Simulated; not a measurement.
# Ta2F7SrLi2, r2SCAN: a self-consistent calculation at fixed positions

Program: an electronic-structure code (development build), plane waves with its own PAW datasets. The cell is a known structure type with other elements put in, at an estimated volume, with no exact symmetry. It was generated, and needn't be a real material.

## Input

Lengths are in Å, energies in eV and positions fractional. Keys for the starting density, mixing and convergence are left out.

```yaml
crystal:
  lattice:
    - [0.0239994, 3.95407889, -0.16359219]
    - [4.16418455, 0.0239994, 0.0818628]
    - [1.9054909, 2.36593147, -9.77708282]
  atoms:
    - { symbol: Ta, position: [0.359209, 0.414767, 0.237755] }
    - { symbol: Ta, position: [0.643338, 0.649095, 0.76333] }
    - { symbol: F, position: [0.319269, 0.250706, 0.443919] }
    - { symbol: F, position: [0.690156, 0.688993, 0.565821] }
    - { symbol: F, position: [0.552178, 0.112474, 0.811022] }
    - { symbol: F, position: [0.109387, 0.514381, 0.814651] }
    - { symbol: F, position: [0.447902, 0.942688, 0.188744] }
    - { symbol: F, position: [0.915487, 0.398022, 0.203318] }
    - { symbol: Sr, position: [0.024018, 0.965068, 0.006766] }
    - { symbol: F, position: [0.543731, 0.511152, 0.988195] }
    - { symbol: Li, position: [0.75124, 0.201418, 0.487073] }
    - { symbol: Li, position: [0.234414, 0.697253, 0.502125] }
kpoints:
  mp_grid: { grid: [5, 5, 2], shift: [0.5, 0.5, 0.5] }
magnetization:
  spin_polarized: false
scf:
  occupations: { method: fermi_dirac }
  lower_state_search: "off"
hamiltonian:
  pseudopotentials: { kind: paw }
  xc: r2scan
basis:
  ecutwfc: 500
```

## Result

- Free energy: -29526.1838 eV per cell, -2460.5153 eV per atom (its zero depends on the PAW datasets)
- Energy extrapolated to zero smearing: -29526.0326 eV per cell
- Valence electrons: 91
- k-points at the start of the run: 25
- Spin: not polarised

Electrons near each atom are the smooth valence density's integral over a sphere (radii in Å: Ta 1.40, F 0.96, Sr 1.40, Li 1.40). The spheres may overlap, only waves up to 11 Å⁻¹ are summed, and the values aren't ionic charges.

| Atom | Electrons |
|---|---|
| Ta 1 | 11.60 |
| Ta 2 | 11.46 |
| F 3 | 6.78 |
| F 4 | 6.80 |
| F 5 | 6.80 |
| F 6 | 6.80 |
| F 7 | 6.79 |
| F 8 | 6.86 |
| Sr 9 | 8.02 |
| F 10 | 6.75 |
| Li 11 | 3.00 |
| Li 12 | 2.92 |

Long-wave Fourier components of the smooth valence density, as its integral over the cell times exp(-iG·r), in electrons:

| h k l | d, Å | Re | Im |
|---|---|---|---|
| 0 0 1 | 9.707 | 9.21 | 0.08 |
| 0 0 2 | 4.853 | -11.0 | 1.41 |
| 0 1 0 | 4.103 | -15.7 | -0.91 |
| 0 1 1 | 4.036 | -13.0 | -0.10 |
| 1 0 1 | 3.928 | -12.0 | -0.92 |
| 1 0 0 | 3.806 | -16.1 | 0.00 |
| 0 1 -1 | 3.565 | 13.7 | 2.04 |
| 1 0 2 | 3.495 | 13.3 | -0.36 |
| 0 1 2 | 3.438 | 17.6 | 0.50 |
| 1 0 -1 | 3.254 | 13.9 | 1.35 |
| 0 0 3 | 3.236 | -21.0 | 2.19 |
| 0 1 -2 | 2.897 | -0.39 | 3.88 |
| 1 0 3 | 2.885 | 4.25 | 2.33 |
| 1 1 1 | 2.883 | 8.72 | -3.73 |

This state isn't known to be the ground state.
